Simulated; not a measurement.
# Au2F12Y, BLYP: a self-consistent calculation at fixed positions

Program: an electronic-structure code (development build), plane waves with its own PAW datasets. The cell is a slab in vacuum. It was generated, and needn't be a real material.

## Input

Lengths are in Å, energies in eV and positions fractional. Keys for the starting density, mixing and convergence are left out.

```yaml
crystal:
  lattice:
    - [4.905918, 0.0, 0.0]
    - [0.066148, -4.836139, 0.0]
    - [0.0, 0.0, 23.31597675]
  atoms:
    - { symbol: Au, position: [0.00042, 0.415502, 0.63493575] }
    - { symbol: Au, position: [0.496446, 0.931372, 0.44157063] }
    - { symbol: F, position: [0.756847, 0.671089, 0.62698133] }
    - { symbol: F, position: [0.222394, 0.689838, 0.44339964] }
    - { symbol: F, position: [0.27435, 0.142818, 0.62642352] }
    - { symbol: F, position: [0.779483, 0.212197, 0.44023147] }
    - { symbol: F, position: [0.008312, 0.439583, 0.5569059] }
    - { symbol: F, position: [0.481814, 0.966574, 0.51811416] }
    - { symbol: F, position: [0.947065, 0.481338, 0.37044475] }
    - { symbol: F, position: [0.441592, 0.960435, 0.36455689] }
    - { symbol: "Y", position: [0.014798, 0.938198, 0.53165371] }
    - { symbol: F, position: [0.739081, 0.177067, 0.63544311] }
    - { symbol: F, position: [0.759554, 0.68113, 0.43257908] }
    - { symbol: F, position: [0.252138, 0.687271, 0.63213969] }
    - { symbol: F, position: [0.224909, 0.216651, 0.44102824] }
kpoints:
  mp_grid: { grid: [4, 4, 1], shift: [0.5, 0.0, 0.0] }
magnetization:
  spin_polarized: false
scf:
  occupations: { method: gaussian, width: 0.0365 }
  lower_state_search: "off"
hamiltonian:
  pseudopotentials: { kind: paw }
  xc: blyp
efield:
  axis: 3
  dipole_correction: true
  amplitude: 0.185
basis:
  ecutwfc: 420
```

## Result

- Free energy: -39922.5953 eV per cell, -2661.5064 eV per atom (its zero depends on the PAW datasets)
- Energy extrapolated to zero smearing: -39922.5855 eV per cell
- Valence electrons: 133
- k-points at the start of the run: 8
- Spin: not polarised

Electrons near each atom are the smooth valence density's integral over a sphere (radii in Å: Au 1.40, F 0.96, Y 1.40). The spheres may overlap, only waves up to 11 Å⁻¹ are summed, and the values aren't ionic charges.

| Atom | Electrons |
|---|---|
| Au 1 | 19.95 |
| Au 2 | 19.74 |
| F 3 | 6.89 |
| F 4 | 6.78 |
| F 5 | 6.74 |
| F 6 | 6.66 |
| F 7 | 6.85 |
| F 8 | 6.86 |
| F 9 | 6.42 |
| F 10 | 6.68 |
| Y 11 | 8.47 |
| F 12 | 6.86 |
| F 13 | 6.79 |
| F 14 | 6.79 |
| F 15 | 6.71 |

Long-wave Fourier components of the smooth valence density, as its integral over the cell times exp(-iG·r), in electrons:

| h k l | d, Å | Re | Im |
|---|---|---|---|
| 0 0 1 | 23.316 | -108 | 12.3 |
| 0 0 2 | 11.658 | 49.0 | -10.6 |
| 0 0 3 | 7.772 | 10.2 | -7.74 |
| 0 0 4 | 5.829 | -39.3 | 31.8 |
| 1 0 0 | 4.905 | 10.2 | -2.34 |
| 0 1 0 | 4.836 | 6.73 | 1.18 |
| 1 0 1 | 4.800 | -5.36 | 19.9 |
| 1 0 -1 | 4.800 | -6.16 | -15.0 |
| 0 1 1 | 4.735 | -1.90 | -15.6 |
| 0 1 -1 | 4.735 | -18.0 | 9.81 |
| 0 0 5 | 4.663 | 32.2 | -45.5 |
| 1 0 2 | 4.521 | -5.27 | -28.7 |
| 1 0 -2 | 4.521 | -3.30 | 23.4 |
| 0 1 2 | 4.467 | 5.67 | 24.7 |

This state isn't known to be the ground state.
